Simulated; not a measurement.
# W2V2N8, a composed functional: a self-consistent calculation at fixed positions

Program: an electronic-structure code (development build), plane waves with its own PAW datasets. The cell is a known structure type with other elements put in, at an estimated volume. It was generated, and needn't be a real material.

## Input

Lengths are in Å, energies in eV and positions fractional. Keys for the starting density, mixing and convergence are left out.

```yaml
crystal:
  lattice:
    - [4.72649327, 0.0, 0.0]
    - [0.7226251, 5.82648308, 0.0]
    - [-0.20470387, -0.11617427, 4.90306013]
  atoms:
    - { symbol: W, position: [0.02109, 0.17346, 0.25401] }
    - { symbol: W, position: [0.97891, 0.82654, 0.74599] }
    - { symbol: V, position: [0.4956, 0.6596, 0.2456] }
    - { symbol: V, position: [0.5044, 0.3404, 0.7544] }
    - { symbol: "N", position: [0.251, 0.3543, 0.426] }
    - { symbol: "N", position: [0.749, 0.6457, 0.574] }
    - { symbol: "N", position: [0.217, 0.8825, 0.43] }
    - { symbol: "N", position: [0.783, 0.1175, 0.57] }
    - { symbol: "N", position: [0.734, 0.3803, 0.096] }
    - { symbol: "N", position: [0.266, 0.6197, 0.904] }
    - { symbol: "N", position: [0.783, 0.9075, 0.053] }
    - { symbol: "N", position: [0.217, 0.0925, 0.947] }
kpoints:
  mp_grid: { grid: [4, 3, 4], shift: [0.5, 0.5, 0.5] }
magnetization:
  spin_polarized: false
scf:
  occupations: { method: gaussian, width: 0.0324 }
  lower_state_search: "off"
hamiltonian:
  pseudopotentials: { kind: paw }
  xc: { exchange: { rpw86: 0.13, rpbe: 0.87 }, correlation: lda }
basis:
  ecutwfc: 420
```

## Result

- Free energy: -30005.9908 eV per cell, -2500.4992 eV per atom (its zero depends on the PAW datasets)
- Energy extrapolated to zero smearing: -30005.9886 eV per cell
- Valence electrons: 94
- k-points at the start of the run: 24
- Spin: not polarised

Electrons near each atom are the smooth valence density's integral over a sphere (radii in Å: W 1.40, V 1.40, N 1.02). The spheres may overlap, only waves up to 11 Å⁻¹ are summed, and the values aren't ionic charges.

| Atom | Electrons |
|---|---|
| W 1 | 13.82 |
| W 2 | 13.82 |
| V 3 | 12.57 |
| V 4 | 12.57 |
| N 5 | 5.05 |
| N 6 | 5.05 |
| N 7 | 4.99 |
| N 8 | 4.99 |
| N 9 | 5.06 |
| N 10 | 5.06 |
| N 11 | 4.96 |
| N 12 | 4.96 |

Long-wave Fourier components of the smooth valence density, as its integral over the cell times exp(-iG·r), in electrons:

| h k l | d, Å | Re | Im |
|---|---|---|---|
| 0 1 0 | 5.825 | 0.66 | 0.00 |
| 0 0 1 | 4.903 | -0.20 | 0.00 |
| 1 0 0 | 4.687 | 2.25 | 0.00 |
| 1 1 0 | 3.891 | 20.2 | 0.00 |
| 0 1 -1 | 3.796 | 2.16 | 0.00 |
| 0 1 1 | 3.708 | -2.13 | 0.00 |
| 1 0 -1 | 3.455 | 1.16 | 0.00 |
| 1 -1 0 | 3.452 | 21.7 | 0.00 |
| 1 0 1 | 3.325 | -3.85 | 0.00 |
| 1 1 -1 | 3.121 | 30.4 | 0.00 |
| 1 1 1 | 2.979 | -25.4 | 0.00 |
| 0 2 0 | 2.912 | -12.8 | 0.00 |
| 1 -1 -1 | 2.842 | -22.9 | 0.00 |
| 1 -1 1 | 2.804 | 21.7 | 0.00 |

This state isn't known to be the ground state.
